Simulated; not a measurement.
# Mn2Br6Rb2, r2SCAN: a self-consistent calculation at fixed positions

Program: an electronic-structure code (development build), plane waves with its own PAW datasets. The cell is a known structure type with other elements put in, then strained and with its atoms displaced. It was generated, and needn't be a real material.

## Input

Lengths are in Å, energies in eV and positions fractional. Keys for the starting density, mixing and convergence are left out.

```yaml
crystal:
  lattice:
    - [3.585734, 6.347221, -0.180902]
    - [-3.778761, 6.458665, -0.019972]
    - [-0.137713, -0.099244, 6.333794]
  atoms:
    - { symbol: Mn, position: [0.988265, 0.00626, 0.003896] }
    - { symbol: Mn, position: [0.994246, 0.99592, 0.484976] }
    - { symbol: Br, position: [0.144661, 0.172204, 0.253401] }
    - { symbol: Br, position: [0.863095, 0.307931, 0.762111] }
    - { symbol: Br, position: [0.689286, 0.161999, 0.257692] }
    - { symbol: Br, position: [0.856548, 0.842044, 0.757279] }
    - { symbol: Br, position: [0.154055, 0.703228, 0.255945] }
    - { symbol: Br, position: [0.298852, 0.840287, 0.746808] }
    - { symbol: Rb, position: [0.325035, 0.32926, 0.764382] }
    - { symbol: Rb, position: [0.663542, 0.684236, 0.240992] }
kpoints:
  mp_grid: { grid: [3, 3, 3], shift: [0.0, 0.0, 0.0] }
magnetization:
  spin_polarized: false
scf:
  occupations: { method: fermi_dirac }
  lower_state_search: "off"
hamiltonian:
  pseudopotentials: { kind: paw }
  xc: r2scan
basis:
  ecutwfc: 500
```

## Result

- Free energy: -31130.2518 eV per cell, -3113.0252 eV per atom (its zero depends on the PAW datasets)
- Energy extrapolated to zero smearing: -31130.1028 eV per cell
- Valence electrons: 90
- k-points at the start of the run: 14
- Spin: not polarised

Electrons near each atom are the smooth valence density's integral over a sphere (radii in Å: Mn 1.40, Br 1.40, Rb 1.40). The spheres may overlap, only waves up to 11 Å⁻¹ are summed, and the values aren't ionic charges.

| Atom | Electrons |
|---|---|
| Mn 1 | 14.42 |
| Mn 2 | 14.48 |
| Br 3 | 6.14 |
| Br 4 | 6.16 |
| Br 5 | 6.22 |
| Br 6 | 6.18 |
| Br 7 | 6.20 |
| Br 8 | 6.17 |
| Rb 9 | 7.43 |
| Rb 10 | 7.43 |

Long-wave Fourier components of the smooth valence density, as its integral over the cell times exp(-iG·r), in electrons:

| h k l | d, Å | Re | Im |
|---|---|---|---|
| 0 1 0 | 6.466 | 29.3 | -0.11 |
| 1 1 0 | 6.398 | 28.3 | 1.16 |
| 0 0 1 | 6.327 | 1.09 | -1.61 |
| 1 0 0 | 6.293 | 30.4 | 0.68 |
| 1 0 -1 | 4.587 | -4.61 | 1.21 |
| 0 1 1 | 4.574 | 3.03 | -2.96 |
| 1 1 -1 | 4.573 | 2.67 | 1.01 |
| 0 1 -1 | 4.472 | -4.08 | 0.75 |
| 1 1 1 | 4.428 | -3.85 | -1.88 |
| 1 0 1 | 4.346 | 4.39 | 0.45 |
| 1 2 0 | 3.741 | 25.8 | 2.37 |
| 1 -1 0 | 3.678 | 25.8 | 2.34 |
| 2 1 0 | 3.641 | 25.8 | 1.51 |
| 1 -1 -1 | 3.243 | 0.18 | 2.39 |

This state isn't known to be the ground state.
